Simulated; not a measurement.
# F6KRb2Bi, Hartree-Fock: a self-consistent calculation at fixed positions

Program: an electronic-structure code (development build), plane waves with its own PAW datasets. The cell is strained, with displaced atoms. It was generated, and needn't be a real material.

## Input

Lengths are in Å, energies in eV and positions fractional. Keys for the starting density, mixing and convergence are left out.

```yaml
crystal:
  lattice:
    - [-0.037274, 4.723017, 4.487657]
    - [4.637028, 0.011206, 4.439177]
    - [4.657862, 4.69537, -0.009627]
  atoms:
    - { symbol: F, position: [0.782098, 0.239695, 0.219862] }
    - { symbol: F, position: [0.247399, 0.774477, 0.244814] }
    - { symbol: F, position: [0.190581, 0.742147, 0.787804] }
    - { symbol: F, position: [0.747049, 0.231577, 0.776854] }
    - { symbol: F, position: [0.225535, 0.22718, 0.790194] }
    - { symbol: F, position: [0.783402, 0.75432, 0.257786] }
    - { symbol: K, position: [0.496714, 0.520415, 0.502691] }
    - { symbol: Rb, position: [0.265991, 0.222442, 0.256853] }
    - { symbol: Rb, position: [0.763078, 0.751176, 0.747219] }
    - { symbol: Bi, position: [0.013559, 0.995285, 0.009303] }
kpoints:
  mp_grid: { grid: [2, 2, 2], shift: [0, 0, 0] }
magnetization:
  spin_polarized: false
scf:
  occupations: { method: methfessel_paxton, width: 0.0201 }
hamiltonian:
  pseudopotentials: { kind: paw }
  xc: hf
basis:
  ecutwfc: 420
```

## Result

The hybrid ran on the mesh above. Its free energy and density were then corrected to a 4×4×4 mesh, by adding the change that a PBE run showed between the two meshes.

- Free energy: -25042.6633 eV per cell, -2504.2663 eV per atom (its zero depends on the PAW datasets)
- Valence electrons: 84
- k-points at the start of the run: 8
- Spin: not polarised

Electrons near each atom are the smooth valence density's integral over a sphere (radii in Å: F 0.96, K 1.40, Rb 1.40, Bi 1.40). The spheres may overlap, only waves up to 11 Å⁻¹ are summed, and the values aren't ionic charges.

| Atom | Electrons |
|---|---|
| F 1 | 6.85 |
| F 2 | 6.84 |
| F 3 | 6.84 |
| F 4 | 6.82 |
| F 5 | 6.90 |
| F 6 | 6.87 |
| K 7 | 7.96 |
| Rb 8 | 7.43 |
| Rb 9 | 7.43 |
| Bi 10 | 12.78 |

Long-wave Fourier components of the smooth valence density, as its integral over the cell times exp(-iG·r), in electrons:

| h k l | d, Å | Re | Im |
|---|---|---|---|
| 1 0 0 | 5.366 | 10.3 | -0.80 |
| 0 0 1 | 5.324 | 9.39 | -0.85 |
| 1 1 1 | 5.308 | 4.34 | -0.60 |
| 0 1 0 | 5.290 | 8.51 | 1.43 |
| 1 0 1 | 4.703 | 18.1 | -1.07 |
| 0 1 1 | 4.666 | 18.6 | -4.91 |
| 1 1 0 | 4.468 | 17.9 | 0.24 |
| 1 -1 0 | 3.318 | 11.8 | -3.60 |
| 1 1 2 | 3.307 | 11.2 | -5.18 |
| 2 1 1 | 3.253 | 11.0 | 1.29 |
| 1 0 -1 | 3.248 | 13.3 | -2.28 |
| 0 1 -1 | 3.226 | 11.5 | -1.01 |
| 1 2 1 | 3.207 | 11.2 | -3.80 |
| 2 0 1 | 2.833 | 8.33 | -1.88 |

This state isn't known to be the ground state.
